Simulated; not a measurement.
# CuLaF2, a composed functional: a self-consistent calculation at fixed positions

Program: an electronic-structure code (development build), plane waves with its own PAW datasets. The cell is a known structure type with other elements put in, at an estimated volume. It was generated, and needn't be a real material.

## Input

Lengths are in Å, energies in eV and positions fractional. Keys for the starting density, mixing and convergence are left out.

```yaml
crystal:
  lattice:
    - [3.91521929, 0.0, 0.0]
    - [-1.95760915, 3.39068185, 0.0]
    - [0.0, -2.26045159, 5.82682754]
  atoms:
    - { symbol: Cu, position: [0.0, 0.0, 0.0] }
    - { symbol: La, position: [0.5, 0.0, 0.5] }
    - { symbol: F, position: [0.108, 0.216, 0.324] }
    - { symbol: F, position: [0.892, 0.784, 0.676] }
kpoints:
  mp_grid: { grid: [5, 6, 3], shift: [0.0, 0.0, 0.0] }
magnetization:
  spin_polarized: false
scf:
  occupations: { method: methfessel_paxton, width: 0.1389 }
  lower_state_search: "off"
hamiltonian:
  pseudopotentials: { kind: paw }
  xc:
    exchange: { pbe: { weight: 1.0, kappa: 0.45, mu: 0.2418 } }
    correlation: pbe
basis:
  ecutwfc: 420
```

## Result

- Free energy: -14497.8766 eV per cell, -3624.4692 eV per atom (its zero depends on the PAW datasets)
- Energy extrapolated to zero smearing: -14497.8758 eV per cell
- Valence electrons: 44
- k-points at the start of the run: 46
- Spin: not polarised

Electrons near each atom are the smooth valence density's integral over a sphere (radii in Å: Cu 1.40, La 1.40, F 0.96). The spheres may overlap, only waves up to 11 Å⁻¹ are summed, and the values aren't ionic charges.

| Atom | Electrons |
|---|---|
| Cu 1 | 18.60 |
| La 2 | 8.25 |
| F 3 | 6.75 |
| F 4 | 6.75 |

Long-wave Fourier components of the smooth valence density, as its integral over the cell times exp(-iG·r), in electrons:

| h k l | d, Å | Re | Im |
|---|---|---|---|
| 0 0 1 | 5.827 | 3.88 | 0.00 |
| 1 0 0 | 3.329 | 19.2 | 0.00 |
| 0 1 -1 | 3.329 | 19.2 | 0.00 |
| 1 -1 0 | 3.329 | 19.2 | 0.00 |
| 0 1 0 | 3.161 | 21.5 | 0.00 |
| 1 0 -1 | 3.161 | 21.5 | 0.00 |
| 1 -1 1 | 3.161 | 21.5 | 0.00 |
| 0 0 2 | 2.913 | 12.0 | 0.00 |
| 0 1 -2 | 2.679 | 7.77 | 0.00 |
| 1 0 1 | 2.679 | 7.77 | 0.00 |
| 1 -1 -1 | 2.679 | 7.76 | 0.00 |
| 0 1 1 | 2.434 | 1.10 | 0.00 |
| 1 0 -2 | 2.434 | 1.10 | 0.00 |
| 1 -1 2 | 2.434 | 1.10 | 0.00 |

This state isn't known to be the ground state.
